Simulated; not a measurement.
# MoK3F6, PBEsol: a self-consistent calculation at fixed positions

Program: an electronic-structure code (development build), plane waves with its own PAW datasets. The cell is a known structure type with other elements put in, at an estimated volume. It was generated, and needn't be a real material.

## Input

Lengths are in Å, energies in eV and positions fractional. Keys for the starting density, mixing and convergence are left out.

```yaml
crystal:
  lattice:
    - [0.0, 4.49655527, 4.49655527]
    - [4.49655527, 0.0, 4.49655527]
    - [4.49655527, 4.49655527, 0.0]
  atoms:
    - { symbol: Mo, position: [0.0, 0.0, 0.0] }
    - { symbol: K, position: [0.25, 0.25, 0.25] }
    - { symbol: K, position: [0.75, 0.75, 0.75] }
    - { symbol: K, position: [0.5, 0.5, 0.5] }
    - { symbol: F, position: [0.7971, 0.2029, 0.2029] }
    - { symbol: F, position: [0.2029, 0.7971, 0.2029] }
    - { symbol: F, position: [0.2029, 0.7971, 0.7971] }
    - { symbol: F, position: [0.7971, 0.2029, 0.7971] }
    - { symbol: F, position: [0.2029, 0.2029, 0.7971] }
    - { symbol: F, position: [0.7971, 0.7971, 0.2029] }
kpoints:
  mp_grid: { grid: [4, 4, 4], shift: [0.0, 0.0, 0.0] }
magnetization:
  spin_polarized: false
scf:
  occupations: { method: gaussian, width: 0.0221 }
  lower_state_search: "off"
hamiltonian:
  pseudopotentials: { kind: paw }
  xc: pbesol
basis:
  ecutwfc: 420
```

## Result

- Free energy: -14252.6668 eV per cell, -1425.2667 eV per atom (its zero depends on the PAW datasets)
- Energy extrapolated to zero smearing: -14252.6621 eV per cell
- Valence electrons: 83
- k-points at the start of the run: 8
- Spin: not polarised

Electrons near each atom are the smooth valence density's integral over a sphere (radii in Å: Mo 1.40, K 1.40, F 0.96). The spheres may overlap, only waves up to 11 Å⁻¹ are summed, and the values aren't ionic charges.

| Atom | Electrons |
|---|---|
| Mo 1 | 14.94 |
| K 2 | 7.80 |
| K 3 | 7.80 |
| K 4 | 7.87 |
| F 5 | 6.79 |
| F 6 | 6.79 |
| F 7 | 6.79 |
| F 8 | 6.79 |
| F 9 | 6.79 |
| F 10 | 6.79 |

Long-wave Fourier components of the smooth valence density, as its integral over the cell times exp(-iG·r), in electrons:

| h k l | d, Å | Re | Im |
|---|---|---|---|
| 0 0 1 | 5.192 | 15.3 | 0.00 |
| 0 1 0 | 5.192 | 15.3 | 0.00 |
| 1 0 0 | 5.192 | 15.3 | 0.00 |
| 1 1 1 | 5.192 | 15.3 | 0.00 |
| 0 1 1 | 4.497 | 18.6 | 0.00 |
| 1 0 1 | 4.497 | 18.6 | 0.00 |
| 1 1 0 | 4.497 | 18.6 | 0.00 |
| 0 1 -1 | 3.179 | 16.5 | 0.00 |
| 1 0 -1 | 3.179 | 16.5 | 0.00 |
| 1 1 2 | 3.179 | 16.5 | 0.00 |
| 1 2 1 | 3.179 | 16.5 | 0.00 |
| 1 -1 0 | 3.179 | 16.5 | 0.00 |
| 2 1 1 | 3.179 | 16.5 | 0.00 |
| 0 1 2 | 2.712 | 0.33 | 0.00 |

This state isn't known to be the ground state.
